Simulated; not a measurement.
# N8Si6, r2SCAN: a self-consistent calculation at fixed positions

Program: an electronic-structure code (development build), plane waves with its own PAW datasets. The cell is a slab in vacuum. It was generated, and needn't be a real material.

## Input

Lengths are in Å, energies in eV and positions fractional. Keys for the starting density, mixing and convergence are left out.

```yaml
crystal:
  lattice:
    - [2.896786, 0.0, 0.0]
    - [-0.002859, -13.153844, 0.0]
    - [0.0, 0.0, 19.84193588]
  atoms:
    - { symbol: "N", position: [0.265027, 0.237382, 0.56537947] }
    - { symbol: "N", position: [0.764766, 0.902006, 0.5679179] }
    - { symbol: "N", position: [0.243861, 0.92679, 0.44347779] }
    - { symbol: "N", position: [0.754953, 0.103636, 0.50091974] }
    - { symbol: "N", position: [0.253799, 0.237767, 0.42838562] }
    - { symbol: "N", position: [0.72255, 0.73218, 0.49614162] }
    - { symbol: "N", position: [0.256715, 0.556728, 0.44313958] }
    - { symbol: "N", position: [0.763097, 0.405506, 0.51622798] }
    - { symbol: Si, position: [0.290768, 0.353722, 0.55808986] }
    - { symbol: Si, position: [0.739361, 0.956951, 0.49418378] }
    - { symbol: Si, position: [0.25345, 0.18127, 0.50206901] }
    - { symbol: Si, position: [0.758339, 0.79279, 0.57161438] }
    - { symbol: Si, position: [0.261448, 0.68577, 0.44873816] }
    - { symbol: Si, position: [0.724954, 0.476202, 0.43927588] }
kpoints:
  mp_grid: { grid: [6, 2, 1], shift: [0.5, 0.0, 0.0] }
magnetization:
  spin_polarized: false
scf:
  occupations: { method: gaussian, width: 0.1743 }
  lower_state_search: "off"
hamiltonian:
  pseudopotentials: { kind: paw }
  xc: r2scan
efield:
  axis: 3
  dipole_correction: true
  amplitude: -0.075
basis:
  ecutwfc: 500
```

## Result

- Free energy: -6905.1094 eV per cell, -493.2221 eV per atom (its zero depends on the PAW datasets)
- Energy extrapolated to zero smearing: -6905.0371 eV per cell
- Valence electrons: 64
- k-points at the start of the run: 6
- Spin: not polarised

Electrons near each atom are the smooth valence density's integral over a sphere (radii in Å: N 1.02, Si 1.40). The spheres may overlap, only waves up to 11 Å⁻¹ are summed, and the values aren't ionic charges.

| Atom | Electrons |
|---|---|
| N 1 | 5.49 |
| N 2 | 5.40 |
| N 3 | 4.83 |
| N 4 | 5.06 |
| N 5 | 4.58 |
| N 6 | 5.18 |
| N 7 | 5.26 |
| N 8 | 5.16 |
| Si 9 | 5.24 |
| Si 10 | 5.22 |
| Si 11 | 6.88 |
| Si 12 | 5.38 |
| Si 13 | 4.50 |
| Si 14 | 4.39 |

Long-wave Fourier components of the smooth valence density, as its integral over the cell times exp(-iG·r), in electrons:

| h k l | d, Å | Re | Im |
|---|---|---|---|
| 0 0 1 | 19.842 | -59.7 | -0.88 |
| 0 1 0 | 13.154 | 2.93 | -2.96 |
| 0 1 1 | 10.963 | -2.05 | 5.40 |
| 0 1 -1 | 10.963 | -3.61 | 0.16 |
| 0 0 2 | 9.921 | 48.3 | 1.69 |
| 0 1 2 | 7.921 | 0.76 | -6.74 |
| 0 1 -2 | 7.921 | 4.23 | 2.20 |
| 0 0 3 | 6.614 | -32.8 | -2.32 |
| 0 2 0 | 6.577 | -4.88 | 4.85 |
| 0 2 1 | 6.243 | 0.56 | -7.07 |
| 0 2 -1 | 6.243 | 8.03 | -1.24 |
| 0 1 3 | 5.909 | 0.95 | 6.55 |
| 0 1 -3 | 5.909 | -4.80 | -3.58 |
| 0 2 2 | 5.482 | 3.80 | 7.44 |

This state isn't known to be the ground state.
